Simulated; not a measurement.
# I2Sb2Se4Tl2, r2SCAN0: a self-consistent calculation at fixed positions

Program: an electronic-structure code (development build), plane waves with its own PAW datasets. The cell is a known structure type with other elements put in, at an estimated volume. It was generated, and needn't be a real material.

## Input

Lengths are in Å, energies in eV and positions fractional. Keys for the starting density, mixing and convergence are left out.

```yaml
crystal:
  lattice:
    - [0.0, 4.226999, 0.0]
    - [6.974827, -2.1135, 0.0]
    - [0.234575, 0.0, -10.580873]
  atoms:
    - { symbol: I, position: [0.36336, 0.72672, 0.9229] }
    - { symbol: I, position: [0.63664, 0.27328, 0.0771] }
    - { symbol: Sb, position: [0.29385, 0.5877, 0.31524] }
    - { symbol: Sb, position: [0.70615, 0.4123, 0.68476] }
    - { symbol: Se, position: [0.07442, 0.14884, 0.74199] }
    - { symbol: Se, position: [0.92558, 0.85116, 0.25801] }
    - { symbol: Se, position: [0.3611, 0.7222, 0.55477] }
    - { symbol: Se, position: [0.6389, 0.2778, 0.44523] }
    - { symbol: Tl, position: [0.0, 0.0, 0.5] }
    - { symbol: Tl, position: [0.0, 0.0, 0.0] }
kpoints:
  mp_grid: { grid: [3, 2, 1], shift: [0, 0, 0] }
magnetization:
  spin_polarized: false
scf:
  occupations: { method: gaussian, width: 0.0954 }
hamiltonian:
  pseudopotentials: { kind: paw }
  xc: r2scan0
basis:
  ecutwfc: 500
```

## Result

The hybrid ran on the mesh above. Its free energy and density were then corrected to a 5×3×2 mesh, by adding the change that an r2SCAN run showed between the two meshes.

- Free energy: -72877.8093 eV per cell, -7287.7809 eV per atom (its zero depends on the PAW datasets)
- Valence electrons: 154
- k-points at the start of the run: 4
- Spin: not polarised

Electrons near each atom are the smooth valence density's integral over a sphere (radii in Å: I 1.40, Sb 1.40, Se 1.40, Tl 1.40). The spheres may overlap, only waves up to 11 Å⁻¹ are summed, and the values aren't ionic charges.

| Atom | Electrons |
|---|---|
| I 1 | 15.10 |
| I 2 | 15.10 |
| Sb 3 | 12.73 |
| Sb 4 | 12.73 |
| Se 5 | 14.93 |
| Se 6 | 14.93 |
| Se 7 | 14.93 |
| Se 8 | 14.93 |
| Tl 9 | 11.24 |
| Tl 10 | 11.24 |

Long-wave Fourier components of the smooth valence density, as its integral over the cell times exp(-iG·r), in electrons:

| h k l | d, Å | Re | Im |
|---|---|---|---|
| 0 0 1 | 10.581 | -13.2 | 0.00 |
| 0 1 0 | 6.973 | 8.02 | 0.00 |
| 0 1 1 | 5.883 | 20.5 | 0.00 |
| 0 1 -1 | 5.764 | -3.41 | 0.00 |
| 0 0 2 | 5.290 | 13.9 | 0.00 |
| 0 1 2 | 4.260 | -5.08 | 0.00 |
| 0 1 -2 | 4.170 | 25.0 | 0.00 |
| 1 0 0 | 4.045 | 1.97 | 0.00 |
| 1 -1 0 | 4.045 | 1.97 | 0.00 |
| 1 0 1 | 3.787 | 9.96 | 0.00 |
| 1 -1 -1 | 3.787 | 9.97 | 0.00 |
| 1 0 -1 | 3.771 | -5.67 | 0.00 |
| 1 -1 1 | 3.771 | -5.68 | 0.00 |
| 0 0 3 | 3.527 | 12.5 | 0.00 |

This state isn't known to be the ground state.
